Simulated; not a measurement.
# Ge2, r2SCAN: a self-consistent calculation at fixed positions

Program: an electronic-structure code (development build), plane waves with its own PAW datasets. The system is an isolated atom, molecule or cluster in a periodic box.

## Input

Lengths are in Å, energies in eV and positions fractional. Keys for the starting density, mixing and convergence are left out.

```yaml
crystal:
  lattice:
    - [10.408492, 0.0, 0.0]
    - [0.0, 12.578616, 0.0]
    - [0.0, 0.0, 11.767281]
  atoms:
    - { symbol: Ge, position: [0.841929, 0.381445, 0.986521] }
    - { symbol: Ge, position: [0.880751, 0.249476, 0.132869] }
kpoints:
  mp_grid: { grid: [1, 1, 1], shift: [0.0, 0.0, 0.0] }
magnetization:
  spin_polarized: false
scf:
  occupations: { method: fermi_dirac, width: 0.0689 }
  lower_state_search: "off"
hamiltonian:
  pseudopotentials: { kind: paw }
  xc: r2scan
basis:
  ecutwfc: 500
```

## Result

- Free energy: -8600.4452 eV per cell, -4300.2226 eV per atom (its zero depends on the PAW datasets)
- Energy extrapolated to zero smearing: -8600.3290 eV per cell
- Valence electrons: 28
- k-points at the start of the run: 1
- Spin: not polarised

Electrons near each atom are the smooth valence density's integral over a sphere (radii in Å: Ge 1.40). The spheres may overlap, only waves up to 11 Å⁻¹ are summed, and the values aren't ionic charges.

| Atom | Electrons |
|---|---|
| Ge 1 | 12.55 |
| Ge 2 | 12.55 |

Long-wave Fourier components of the smooth valence density, as its integral over the cell times exp(-iG·r), in electrons:

| h k l | d, Å | Re | Im |
|---|---|---|---|
| 0 1 0 | 12.579 | -9.94 | -22.8 |
| 0 0 1 | 11.767 | 22.6 | -8.88 |
| 1 0 0 | 10.409 | 17.2 | 20.4 |
| 0 1 1 | 8.593 | -18.7 | -18.6 |
| 0 1 -1 | 8.593 | -0.61 | -16.8 |
| 1 1 0 | 8.019 | 11.1 | -22.4 |
| 1 -1 0 | 8.019 | -21.5 | 6.38 |
| 1 0 1 | 7.796 | 19.1 | 10.4 |
| 1 0 -1 | 7.796 | 7.84 | 23.3 |
| 1 1 1 | 6.627 | 2.13 | -25.0 |
| 1 1 -1 | 6.627 | 13.7 | -12.4 |
| 1 -1 1 | 6.627 | -10.8 | 8.45 |
| 1 -1 -1 | 6.627 | -25.3 | -2.20 |
| 0 2 0 | 6.289 | -11.5 | 12.4 |

This state isn't known to be the ground state.
